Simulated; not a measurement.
# O4In2Ag, r2SCAN: a self-consistent calculation at fixed positions

Program: an electronic-structure code (development build), plane waves with its own PAW datasets. The cell is a crystal's, with a point defect. It was generated, and needn't be a real material.

## Input

Lengths are in Å, energies in eV and positions fractional. Keys for the starting density, mixing and convergence are left out.

```yaml
crystal:
  lattice:
    - [1.766231, 3.009085, -0.009158]
    - [-1.614968, 2.921753, -0.004328]
    - [-0.018288, -0.029477, 12.955678]
  atoms:
    - { symbol: O, position: [0.349657, 0.296646, 0.078474] }
    - { symbol: O, position: [0.641687, 0.650939, 0.596962] }
    - { symbol: O, position: [0.292046, 0.404151, 0.417976] }
    - { symbol: O, position: [0.664122, 0.62682, 0.914473] }
    - { symbol: In, position: [0.072793, 0.96773, 0.00147] }
    - { symbol: In, position: [0.063002, 0.938, 0.498277] }
    - { symbol: Ag, position: [0.675418, 0.66915, 0.748402] }
kpoints:
  mp_grid: { grid: [6, 6, 2], shift: [0.5, 0.0, 0.5] }
magnetization:
  spin_polarized: false
scf:
  occupations: { method: cold, width: 0.1192 }
  lower_state_search: "off"
hamiltonian:
  pseudopotentials: { kind: paw }
  xc: r2scan
total_charge: 1
basis:
  ecutwfc: 500
```

## Result

- Free energy: -21101.2659 eV per cell, -3014.4666 eV per atom (its zero depends on the PAW datasets)
- Energy extrapolated to zero smearing: -21101.2645 eV per cell
- Valence electrons: 68
- k-points at the start of the run: 36
- Spin: not polarised

Electrons near each atom are the smooth valence density's integral over a sphere (radii in Å: O 0.95, In 1.40, Ag 1.40). The spheres may overlap, only waves up to 11 Å⁻¹ are summed, and the values aren't ionic charges.

| Atom | Electrons |
|---|---|
| O 1 | 5.48 |
| O 2 | 5.58 |
| O 3 | 5.54 |
| O 4 | 5.57 |
| In 5 | 11.46 |
| In 6 | 11.58 |
| Ag 7 | 17.93 |

Long-wave Fourier components of the smooth valence density, as its integral over the cell times exp(-iG·r), in electrons:

| h k l | d, Å | Re | Im |
|---|---|---|---|
| 0 0 1 | 12.956 | 0.11 | 18.8 |
| 0 0 2 | 6.478 | 15.7 | -0.49 |
| 0 0 3 | 4.319 | 1.95 | -15.7 |
| 0 0 4 | 3.239 | 19.1 | 1.29 |
| 1 0 0 | 3.002 | -0.94 | 4.44 |
| 1 1 0 | 2.962 | 1.18 | -13.1 |
| 1 0 -1 | 2.927 | 17.6 | 7.16 |
| 1 0 1 | 2.921 | -19.7 | -6.16 |
| 1 1 -1 | 2.891 | -19.5 | 3.84 |
| 1 1 1 | 2.885 | 17.0 | -8.63 |
| 0 1 0 | 2.872 | -2.54 | 14.8 |
| 0 1 1 | 2.804 | -15.1 | -9.61 |
| 0 1 -1 | 2.804 | 18.8 | 3.53 |
| 1 0 -2 | 2.728 | 13.3 | -19.0 |

This state isn't known to be the ground state.
